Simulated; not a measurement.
# MnSnIr, PBE0: a self-consistent calculation at fixed positions

Program: an electronic-structure code (development build), plane waves with its own PAW datasets. The cell is strained, with displaced atoms. It was generated, and needn't be a real material.

## Input

Lengths are in Å, energies in eV and positions fractional. Keys for the starting density, mixing and convergence are left out.

```yaml
crystal:
  lattice:
    - [-0.000583, 3.053358, 3.026126]
    - [3.027694, -0.00786, 3.033402]
    - [3.024735, 3.057675, -0.004901]
  atoms:
    - { symbol: Mn, position: [0.010231, 0.028983, 0.01986], spin: 4.5 }
    - { symbol: Sn, position: [0.287918, 0.246237, 0.238588] }
    - { symbol: Ir, position: [0.50645, 0.4804, 0.484121], spin: 1.0 }
kpoints:
  mp_grid: { grid: [3, 3, 3], shift: [0, 0, 0] }
magnetization:
  spin_polarized: true
scf:
  occupations: { method: fermi_dirac }
hamiltonian:
  pseudopotentials: { kind: paw }
  xc: pbe0
basis:
  ecutwfc: 420
```

## Result

The hybrid ran on the mesh above. Its free energy and density were then corrected to a 5×5×5 mesh, by adding the change that a PBE run showed between the two meshes.

- Free energy: -21859.2804 eV per cell, -7286.4268 eV per atom (its zero depends on the PAW datasets)
- Valence electrons: 46
- k-points at the start of the run: 14
- Spin: collinear
- Total spin moment of the cell: about 4.3 μB

Electrons near each atom are the smooth valence density's integral over a sphere (radii in Å: Mn 1.40, Sn 1.40, Ir 1.40). The spheres may overlap, only waves up to 11 Å⁻¹ are summed, and the values aren't ionic charges. The spin moments are the program's own, from other spheres that don't overlap.

| Atom | Electrons | Spin moment, μB |
|---|---|---|
| Mn 1 | 14.21 | 4.12 |
| Sn 2 | 12.76 | -0.05 |
| Ir 3 | 16.13 | 0.23 |

Long-wave Fourier components of the smooth valence density, as the integral over the cell of the density times exp(-iG·r), in electrons:

| h k l | d, Å | Re | Im |
|---|---|---|---|
| 0 1 0 | 3.516 | -0.13 | -12.7 |
| 0 0 1 | 3.512 | 0.38 | -11.7 |
| 1 0 0 | 3.505 | -2.43 | -9.15 |
| 1 1 1 | 3.504 | 0.47 | 2.83 |
| 1 0 1 | 3.059 | 12.2 | 0.03 |
| 1 1 0 | 3.032 | 12.0 | 0.08 |
| 0 1 1 | 3.026 | 11.5 | -1.69 |
| 0 1 -1 | 2.158 | 20.3 | -0.59 |
| 1 -1 0 | 2.153 | 19.9 | -1.59 |
| 1 1 2 | 2.150 | 19.0 | -2.45 |
| 2 1 1 | 2.149 | 19.0 | -4.61 |
| 1 2 1 | 2.143 | 18.6 | -2.97 |
| 1 0 -1 | 2.141 | 19.8 | -2.15 |
| 1 -1 1 | 1.844 | 1.24 | -4.22 |

This state isn't known to be the ground state. The atoms' spin moments are those before the correction to the finer mesh.
